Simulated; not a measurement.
# Li4Te2O6, r2SCAN with spin-orbit coupling: a self-consistent calculation at fixed positions

Program: an electronic-structure code (development build), plane waves with its own PAW datasets. The cell is strained, with displaced atoms. It was generated, and needn't be a real material.

## Input

Lengths are in Å, energies in eV and positions fractional. Keys for the starting density, mixing and convergence are left out.

```yaml
crystal:
  lattice:
    - [4.935144, -0.019245, 0.042977]
    - [2.485752, -4.75934, 0.040232]
    - [1.166558, 0.04855, -13.122519]
  atoms:
    - { symbol: Li, position: [0.964209, 0.676659, 0.063854] }
    - { symbol: Li, position: [0.343921, 0.687672, 0.934907] }
    - { symbol: Li, position: [0.027383, 0.33895, 0.936424] }
    - { symbol: Li, position: [0.645895, 0.314065, 0.061801] }
    - { symbol: Te, position: [0.2671, 0.986522, 0.159875] }
    - { symbol: Te, position: [0.737592, 0.007633, 0.836009] }
    - { symbol: O, position: [0.339159, 0.692435, 0.080902] }
    - { symbol: O, position: [0.977058, 0.692248, 0.911127] }
    - { symbol: O, position: [0.656414, 0.276988, 0.91876] }
    - { symbol: O, position: [0.041281, 0.294952, 0.084387] }
    - { symbol: O, position: [0.638719, 0.995351, 0.134451] }
    - { symbol: O, position: [0.366125, 5.9e-05, 0.858293] }
kpoints:
  mp_grid: { grid: [4, 4, 2], shift: [0.0, 0.0, 0.0] }
magnetization:
  noncollinear: true
  spin_orbit: true
scf:
  occupations: { method: fermi_dirac }
hamiltonian:
  pseudopotentials: { kind: paw_fr }
  xc: r2scan
basis:
  ecutwfc: 500
```

## Result

- Free energy: -18203.3243 eV per cell, -1516.9437 eV per atom (its zero depends on the PAW datasets)
- Energy extrapolated to zero smearing: -18203.3243 eV per cell
- Valence electrons: 80
- k-points at the start of the run: 20
- Spin: spinor wavefunctions, with every site's spin moment under 0.01 μB

Electrons near each atom are the smooth valence density's integral over a sphere (radii in Å: Li 1.40, Te 1.40, O 0.95). The spheres may overlap, only waves up to 11 Å⁻¹ are summed, and the values aren't ionic charges.

| Atom | Electrons |
|---|---|
| Li 1 | 3.81 |
| Li 2 | 3.83 |
| Li 3 | 3.75 |
| Li 4 | 3.90 |
| Te 5 | 15.09 |
| Te 6 | 15.29 |
| O 7 | 5.87 |
| O 8 | 5.83 |
| O 9 | 5.95 |
| O 10 | 5.84 |
| O 11 | 5.78 |
| O 12 | 5.77 |

Long-wave Fourier components of the smooth valence density, as the integral over the cell of the density times exp(-iG·r), in electrons:

| h k l | d, Å | Re | Im |
|---|---|---|---|
| 0 0 1 | 13.132 | 55.1 | 0.60 |
| 0 0 2 | 6.566 | 4.29 | -0.17 |
| 0 1 0 | 4.750 | 25.2 | 0.33 |
| 0 1 -1 | 4.478 | 9.27 | -0.49 |
| 0 1 1 | 4.455 | 11.5 | 0.53 |
| 1 1 0 | 4.383 | -1.52 | 1.43 |
| 0 0 3 | 4.377 | -29.7 | -1.53 |
| 1 0 0 | 4.354 | -2.69 | -0.54 |
| 1 1 1 | 4.245 | -17.7 | 0.75 |
| 1 0 1 | 4.227 | -17.3 | -0.36 |
| 1 1 -1 | 4.076 | 18.5 | 1.37 |
| 1 0 -1 | 4.043 | 16.6 | -0.82 |
| 0 1 -2 | 3.863 | -18.3 | -0.56 |
| 0 1 2 | 3.834 | -16.2 | -0.60 |

This state isn't known to be the ground state.
